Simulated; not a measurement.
# Rb4P6, r2SCAN: a self-consistent calculation at fixed positions

Program: an electronic-structure code (development build), plane waves with its own PAW datasets. The cell is a known structure type with other elements put in, at an estimated volume. It was generated, and needn't be a real material.

## Input

Lengths are in Å, energies in eV and positions fractional. Keys for the starting density, mixing and convergence are left out.

```yaml
crystal:
  lattice:
    - [-4.959302, 0.0, 4.693732]
    - [4.959302, 0.0, 4.693732]
    - [0.0, 7.459343, 4.693732]
  atoms:
    - { symbol: Rb, position: [0.75, 0.25, 0.5] }
    - { symbol: Rb, position: [0.25, 0.75, 0.5] }
    - { symbol: P, position: [0.1246, 0.1246, 0.1424] }
    - { symbol: P, position: [0.267, 0.267, 0.8576] }
    - { symbol: P, position: [0.8754, 0.8754, 0.8576] }
    - { symbol: P, position: [0.733, 0.733, 0.1424] }
    - { symbol: P, position: [0.8565, 0.8565, 0.287] }
    - { symbol: P, position: [0.1435, 0.1435, 0.713] }
    - { symbol: Rb, position: [0.71227, 0.28773, 0.0] }
    - { symbol: Rb, position: [0.28773, 0.71227, 0.0] }
kpoints:
  mp_grid: { grid: [3, 3, 3], shift: [0.5, 0.5, 0.5] }
magnetization:
  spin_polarized: false
scf:
  occupations: { method: fermi_dirac }
  lower_state_search: "off"
hamiltonian:
  pseudopotentials: { kind: paw }
  xc: r2scan
basis:
  ecutwfc: 500
```

## Result

- Free energy: -17672.5043 eV per cell, -1767.2504 eV per atom (its zero depends on the PAW datasets)
- Energy extrapolated to zero smearing: -17672.5038 eV per cell
- Valence electrons: 66
- k-points at the start of the run: 8
- Spin: not polarised

Electrons near each atom are the smooth valence density's integral over a sphere (radii in Å: Rb 1.40, P 1.39). The spheres may overlap, only waves up to 11 Å⁻¹ are summed, and the values aren't ionic charges.

| Atom | Electrons |
|---|---|
| Rb 1 | 7.45 |
| Rb 2 | 7.45 |
| P 3 | 4.77 |
| P 4 | 4.77 |
| P 5 | 4.77 |
| P 6 | 4.77 |
| P 7 | 4.75 |
| P 8 | 4.75 |
| Rb 9 | 7.46 |
| Rb 10 | 7.46 |

Long-wave Fourier components of the smooth valence density, as its integral over the cell times exp(-iG·r), in electrons:

| h k l | d, Å | Re | Im |
|---|---|---|---|
| 0 0 1 | 7.459 | 8.85 | 0.00 |
| 0 1 0 | 6.201 | 6.45 | 0.00 |
| 0 1 1 | 6.201 | 6.45 | 0.00 |
| 1 0 0 | 6.201 | 6.45 | 0.00 |
| 1 0 1 | 6.201 | 6.45 | 0.00 |
| 1 -1 0 | 4.959 | -3.40 | 0.00 |
| 1 1 1 | 4.694 | -4.01 | 0.00 |
| 1 -1 1 | 4.130 | 7.03 | 0.00 |
| 1 -1 -1 | 4.130 | 7.03 | 0.00 |
| 0 1 2 | 4.018 | -7.05 | 0.00 |
| 0 1 -1 | 4.018 | -7.05 | 0.00 |
| 1 0 2 | 4.018 | -7.05 | 0.00 |
| 1 0 -1 | 4.018 | -7.05 | 0.00 |
| 1 1 0 | 3.973 | 15.0 | 0.00 |

This state isn't known to be the ground state.
